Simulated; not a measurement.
# Mn2S2, revPBE: a self-consistent calculation at fixed positions

Program: an electronic-structure code (development build), plane waves with its own PAW datasets. The cell is a known structure type with other elements put in, at an estimated volume. It was generated, and needn't be a real material.

## Input

Lengths are in Å, energies in eV and positions fractional. Keys for the starting density, mixing and convergence are left out.

```yaml
crystal:
  lattice:
    - [0.0, 2.596458, 2.596458]
    - [2.596458, 0.0, 2.596458]
    - [5.192916, 5.192916, 0.0]
  atoms:
    - { symbol: Mn, position: [0.0, 0.0, 0.0], spin: 2.65, spin_axis: [-0.68655, -0.61894, 0.38152] }
    - { symbol: S, position: [0.5, 0.5, 0.25] }
    - { symbol: Mn, position: [0.0, 0.0, 0.5], spin: 2.65, spin_axis: [0.56201, 0.78758, -0.2527] }
    - { symbol: S, position: [0.5, 0.5, 0.75] }
kpoints:
  mp_grid: { grid: [6, 6, 3], shift: [0.0, 0.0, 0.5] }
magnetization:
  noncollinear: true
  spin_orbit: false
scf:
  occupations: { method: fermi_dirac }
hamiltonian:
  pseudopotentials: { kind: paw }
  xc: revpbe
basis:
  ecutwfc: 420
```

## Result

The moments were held by a constraint that the input above leaves out: spin_locking {"lock_directions": true}.

- Free energy: -9615.8034 eV per cell, -2403.9508 eV per atom (its zero depends on the PAW datasets)
- Energy extrapolated to zero smearing: -9615.8026 eV per cell
- Valence electrons: 42
- k-points at the start of the run: 108 (the crystal's symmetry wasn't imposed)
- Spin: spinor wavefunctions
- Total spin moment of the cell: about (-0.6, 0.8, 0.6) μB

Electrons near each atom are the smooth valence density's integral over a sphere (radii in Å: Mn 1.40, S 1.32). The spheres may overlap, only waves up to 11 Å⁻¹ are summed, and the values aren't ionic charges. The spin moments are the program's own, under a smooth weight round each atom that overlaps its neighbours', so an atom can show some of a neighbour's spin and they needn't add up to the total.

| Atom | Electrons | Spin moment (x, y, z), μB |
|---|---|---|
| Mn 1 | 13.95 | -2.71, -2.44, 1.51 |
| S 2 | 5.44 | -0.01, 0.02, 0.01 |
| Mn 3 | 13.95 | 2.22, 3.11, -1.00 |
| S 4 | 5.44 | -0.01, 0.02, 0.01 |

Long-wave Fourier components of the smooth valence density, as its integral over the cell times exp(-iG·r), in electrons:

| h k l | d, Å | Re | Im |
|---|---|---|---|
| 0 0 2 | 2.998 | 15.3 | 0.00 |
| 0 1 0 | 2.998 | 15.3 | 0.00 |
| 1 0 0 | 2.998 | 15.3 | 0.00 |
| 1 1 2 | 2.998 | 15.3 | 0.00 |
| 0 1 2 | 2.596 | 22.8 | 0.00 |
| 1 0 2 | 2.596 | 22.8 | 0.00 |
| 1 1 0 | 2.596 | 22.8 | 0.00 |
| 1 2 2 | 1.836 | 14.8 | 0.00 |
| 2 1 2 | 1.836 | 14.8 | 0.00 |
| 0 1 -2 | 1.836 | 14.8 | 0.00 |
| 1 0 -2 | 1.836 | 14.8 | 0.00 |
| 1 1 4 | 1.836 | 14.8 | 0.00 |
| 1 -1 0 | 1.836 | 14.8 | 0.00 |
| 0 1 4 | 1.566 | 11.3 | 0.00 |
